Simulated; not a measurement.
# Au4MgIn, LDA: a self-consistent calculation at fixed positions

Program: an electronic-structure code (development build), plane waves with its own PAW datasets. The cell is a known structure type with other elements put in, at an estimated volume. It was generated, and needn't be a real material.

## Input

Lengths are in Å, energies in eV and positions fractional. Keys for the starting density, mixing and convergence are left out.

```yaml
crystal:
  lattice:
    - [0.0, 3.82094, 3.82094]
    - [3.82094, 0.0, 3.82094]
    - [3.82094, 3.82094, 0.0]
  atoms:
    - { symbol: Au, position: [0.625, 0.625, 0.625] }
    - { symbol: Au, position: [0.125, 0.625, 0.625] }
    - { symbol: Au, position: [0.625, 0.625, 0.125] }
    - { symbol: Au, position: [0.625, 0.125, 0.625] }
    - { symbol: Mg, position: [0.0, 0.0, 0.0] }
    - { symbol: In, position: [0.25, 0.25, 0.25] }
kpoints:
  mp_grid: { grid: [4, 4, 4], shift: [0.0, 0.0, 0.0] }
magnetization:
  spin_polarized: false
scf:
  occupations: { method: cold, width: 0.0811 }
  lower_state_search: "off"
hamiltonian:
  pseudopotentials: { kind: paw }
  xc: lda
basis:
  ecutwfc: 420
```

## Result

- Free energy: -58819.6476 eV per cell, -9803.2746 eV per atom (its zero depends on the PAW datasets)
- Energy extrapolated to zero smearing: -58819.6482 eV per cell
- Valence electrons: 99
- k-points at the start of the run: 8
- Spin: not polarised

Electrons near each atom are the smooth valence density's integral over a sphere (radii in Å: Au 1.40, Mg 1.40, In 1.40). The spheres may overlap, only waves up to 11 Å⁻¹ are summed, and the values aren't ionic charges.

| Atom | Electrons |
|---|---|
| Au 1 | 18.05 |
| Au 2 | 18.05 |
| Au 3 | 18.05 |
| Au 4 | 18.05 |
| Mg 5 | 8.76 |
| In 6 | 11.39 |

Long-wave Fourier components of the smooth valence density, as its integral over the cell times exp(-iG·r), in electrons:

| h k l | d, Å | Re | Im |
|---|---|---|---|
| 0 0 1 | 4.412 | -13.1 | 11.5 |
| 0 1 0 | 4.412 | -13.1 | 11.5 |
| 1 0 0 | 4.412 | -13.1 | 11.5 |
| 1 1 1 | 4.412 | -13.1 | -11.5 |
| 0 1 1 | 3.821 | -1.27 | 0.00 |
| 1 0 1 | 3.821 | -1.27 | 0.00 |
| 1 1 0 | 3.821 | -1.27 | 0.00 |
| 0 1 -1 | 2.702 | 13.5 | 0.00 |
| 1 0 -1 | 2.702 | 13.5 | 0.00 |
| 1 1 2 | 2.702 | 13.5 | 0.00 |
| 1 -1 0 | 2.702 | 13.5 | 0.00 |
| 1 2 1 | 2.702 | 13.5 | 0.00 |
| 2 1 1 | 2.702 | 13.5 | 0.00 |
| 0 1 2 | 2.304 | 18.5 | 18.1 |

This state isn't known to be the ground state.
